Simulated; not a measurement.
# Mn2Cl4, PBE: a self-consistent calculation at fixed positions

Program: an electronic-structure code (development build), plane waves with its own PAW datasets. The cell matches entry 9009130 of the Crystallography Open Database, at 1.001 times its volume per atom.

## Input

Lengths are in Å, energies in eV and positions fractional. Keys for the starting density, mixing and convergence are left out.

```yaml
crystal:
  lattice:
    - [1.84348729, 1.06434134, 5.82486969]
    - [-1.84348729, 1.06434134, 5.82486969]
    - [0.0, -4.25734534, 11.64973937]
  atoms:
    - { symbol: Mn, position: [0.0, 0.0, 0.0], spin: 4.5, spin_axis: [1.0, 0.0, 0.0] }
    - { symbol: Mn, position: [0.0, 0.0, 0.5], spin: 4.5, spin_axis: [-0.5, 0.86602, 0.0] }
    - { symbol: Cl, position: [0.25, 0.25, 0.125] }
    - { symbol: Cl, position: [0.25, 0.25, 0.625] }
    - { symbol: Cl, position: [0.75, 0.75, 0.375] }
    - { symbol: Cl, position: [0.75, 0.75, 0.875] }
kpoints:
  mp_grid: { grid: [6, 6, 3], shift: [0.0, 0.0, 0.0] }
magnetization:
  noncollinear: true
  spin_orbit: false
scf:
  occupations: { method: fermi_dirac, width: 0.0363 }
hamiltonian:
  pseudopotentials: { kind: paw }
  xc: pbe
basis:
  ecutwfc: 420
```

## Result

- Free energy: -12122.0239 eV per cell, -2020.3373 eV per atom (its zero depends on the PAW datasets)
- Energy extrapolated to zero smearing: -12122.0239 eV per cell
- Valence electrons: 58
- k-points at the start of the run: 34
- Spin: spinor wavefunctions
- Total spin moment of the cell: about (0.0, 0.0, 0.0) μB

Electrons near each atom are the smooth valence density's integral over a sphere (radii in Å: Mn 1.40, Cl 1.28). The spheres may overlap, only waves up to 11 Å⁻¹ are summed, and the values aren't ionic charges. The spin moments are the program's own, under a smooth weight round each atom that overlaps its neighbours', so an atom can show some of a neighbour's spin and they needn't add up to the total.

| Atom | Electrons | Spin moment (x, y, z), μB |
|---|---|---|
| Mn 1 | 13.82 | 3.62, -2.08, 0.00 |
| Mn 2 | 13.82 | -3.61, 2.09, 0.00 |
| Cl 3 | 6.22 | 0.04, -0.02, 0.00 |
| Cl 4 | 6.22 | -0.04, 0.02, 0.00 |
| Cl 5 | 6.22 | -0.04, 0.02, 0.00 |
| Cl 6 | 6.22 | 0.04, -0.02, 0.00 |

Long-wave Fourier components of the smooth valence density, as its integral over the cell times exp(-iG·r), in electrons:

| h k l | d, Å | Re | Im |
|---|---|---|---|
| 1 1 2 | 5.825 | 26.4 | 0.00 |
| 0 1 0 | 3.141 | 21.0 | 0.00 |
| 1 0 0 | 3.141 | 21.0 | 0.00 |
| 0 0 2 | 3.141 | 21.0 | 0.00 |
| 1 1 0 | 2.999 | 6.55 | 0.00 |
| 0 1 2 | 2.999 | 6.54 | 0.00 |
| 1 0 2 | 2.999 | 6.54 | 0.00 |
| 2 2 4 | 2.912 | 6.89 | 0.00 |
| 1 2 2 | 2.578 | 29.6 | 0.00 |
| 2 1 2 | 2.578 | 29.6 | 0.00 |
| 1 1 4 | 2.578 | 29.6 | 0.00 |
| 2 2 2 | 2.357 | 17.3 | 0.00 |
| 1 2 4 | 2.357 | 17.3 | 0.00 |
| 2 1 4 | 2.357 | 17.3 | 0.00 |

This state isn't known to be the ground state.
